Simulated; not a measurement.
# Lu2H4, a composed functional: a self-consistent calculation at fixed positions

Program: an electronic-structure code (development build), plane waves with its own PAW datasets. The cell is strained, with displaced atoms. It was generated, and needn't be a real material.

## Input

Lengths are in Å, energies in eV and positions fractional. Keys for the starting density, mixing and convergence are left out.

```yaml
crystal:
  lattice:
    - [-2.498021, 0.003311, 2.523054]
    - [2.487271, -0.008109, 2.512304]
    - [-0.01142, 5.016547, -0.004798]
  atoms:
    - { symbol: Lu, position: [0.047777, 0.002879, 0.993869] }
    - { symbol: Lu, position: [0.449647, 0.492066, 0.503613] }
    - { symbol: H, position: [0.007058, 0.496767, 0.246051] }
    - { symbol: H, position: [0.536502, 0.984802, 0.773078] }
    - { symbol: H, position: [0.947436, 0.489966, 0.776233] }
    - { symbol: H, position: [0.507213, 0.054454, 0.241558] }
kpoints:
  mp_grid: { grid: [5, 5, 4], shift: [0.0, 0.0, 0.5] }
magnetization:
  spin_polarized: false
scf:
  occupations: { method: fermi_dirac }
  lower_state_search: "off"
hamiltonian:
  pseudopotentials: { kind: paw }
  xc: { exchange: slater, correlation: pbe }
basis:
  ecutwfc: 420
```

## Result

- Free energy: -28884.9164 eV per cell, -4814.1527 eV per atom (its zero depends on the PAW datasets)
- Energy extrapolated to zero smearing: -28884.8908 eV per cell
- Valence electrons: 54
- k-points at the start of the run: 50
- Spin: not polarised

Electrons near each atom are the smooth valence density's integral over a sphere (radii in Å: Lu 1.40, H 0.66). The spheres may overlap, only waves up to 11 Å⁻¹ are summed, and the values aren't ionic charges.

| Atom | Electrons |
|---|---|
| Lu 1 | 23.08 |
| Lu 2 | 22.99 |
| H 3 | 0.65 |
| H 4 | 0.65 |
| H 5 | 0.65 |
| H 6 | 0.65 |

Long-wave Fourier components of the smooth valence density, as its integral over the cell times exp(-iG·r), in electrons:

| h k l | d, Å | Re | Im |
|---|---|---|---|
| 0 0 1 | 5.016 | 0.34 | 1.28 |
| 1 0 0 | 3.550 | 0.09 | -11.0 |
| 0 1 0 | 3.535 | 0.00 | -1.55 |
| 1 0 1 | 2.901 | 31.9 | 0.55 |
| 0 1 -1 | 2.896 | 33.7 | 0.22 |
| 1 0 -1 | 2.895 | 32.0 | 0.08 |
| 0 1 1 | 2.883 | 33.2 | 0.83 |
| 1 1 0 | 2.518 | 26.6 | 0.79 |
| 0 0 2 | 2.508 | 28.2 | 0.76 |
| 1 -1 0 | 2.493 | 27.1 | -0.33 |
| 1 1 -1 | 2.252 | -0.38 | -10.3 |
| 1 1 1 | 2.248 | 0.43 | -8.56 |
| 1 -1 1 | 2.236 | -0.34 | -6.72 |
| 1 -1 -1 | 2.228 | -0.17 | -8.38 |

This state isn't known to be the ground state.
